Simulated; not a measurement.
# Cu2C2S2La2, LDA with spin-orbit coupling: a self-consistent calculation at fixed positions

Program: an electronic-structure code (development build), plane waves with its own PAW datasets. The cell is a known structure type with other elements put in, at an estimated volume. It was generated, and needn't be a real material.

## Input

Lengths are in Å, energies in eV and positions fractional. Keys for the starting density, mixing and convergence are left out.

```yaml
crystal:
  lattice:
    - [3.980627, 0.0, 0.0]
    - [0.0, 3.980627, 0.0]
    - [0.0, 0.0, 8.884169]
  atoms:
    - { symbol: Cu, position: [0.75, 0.25, 0.5], spin: 1, spin_axis: [0.0, 0.0, 1.0] }
    - { symbol: Cu, position: [0.25, 0.75, 0.5], spin: 1, spin_axis: [0.0, 0.0, 1.0] }
    - { symbol: C, position: [0.75, 0.25, 0.0] }
    - { symbol: C, position: [0.25, 0.75, 0.0] }
    - { symbol: S, position: [0.25, 0.25, 0.6929] }
    - { symbol: S, position: [0.75, 0.75, 0.3071] }
    - { symbol: La, position: [0.25, 0.25, 0.1356] }
    - { symbol: La, position: [0.75, 0.75, 0.8644] }
kpoints:
  mp_grid: { grid: [5, 5, 2], shift: [0.0, 0.0, 0.0] }
magnetization:
  noncollinear: true
  spin_orbit: true
scf:
  occupations: { method: fermi_dirac }
hamiltonian:
  pseudopotentials: { kind: paw_fr }
  xc: lda
basis:
  ecutwfc: 420
```

## Result

- Free energy: -27498.2920 eV per cell, -3437.2865 eV per atom (its zero depends on the PAW datasets)
- Energy extrapolated to zero smearing: -27498.2088 eV per cell
- Valence electrons: 80
- k-points at the start of the run: 12
- Spin: spinor wavefunctions, with every site's spin moment under 0.01 μB

Electrons near each atom are the smooth valence density's integral over a sphere (radii in Å: Cu 1.40, C 1.06, S 1.32, La 1.40). The spheres may overlap, only waves up to 11 Å⁻¹ are summed, and the values aren't ionic charges.

| Atom | Electrons |
|---|---|
| Cu 1 | 18.20 |
| Cu 2 | 18.20 |
| C 3 | 3.67 |
| C 4 | 3.67 |
| S 5 | 5.20 |
| S 6 | 5.20 |
| La 7 | 8.63 |
| La 8 | 8.63 |

Long-wave Fourier components of the smooth valence density, as its integral over the cell times exp(-iG·r), in electrons:

| h k l | d, Å | Re | Im |
|---|---|---|---|
| 0 0 1 | 8.884 | -20.2 | 0.00 |
| 0 0 2 | 4.442 | 31.8 | 0.00 |
| 0 1 1 | 3.633 | -1.69 | 0.00 |
| 0 1 -1 | 3.633 | 1.69 | 0.00 |
| 1 0 1 | 3.633 | -1.69 | 0.00 |
| 1 0 -1 | 3.633 | 1.69 | 0.00 |
| 0 1 2 | 2.965 | -11.2 | 0.00 |
| 0 1 -2 | 2.965 | 11.2 | 0.00 |
| 1 0 2 | 2.965 | -11.2 | 0.00 |
| 1 0 -2 | 2.965 | 11.2 | 0.00 |
| 0 0 3 | 2.961 | -26.4 | 0.00 |
| 1 1 0 | 2.815 | 20.8 | 0.00 |
| 1 -1 0 | 2.815 | -20.8 | 0.00 |
| 1 1 1 | 2.683 | -26.3 | 0.00 |

This state isn't known to be the ground state.
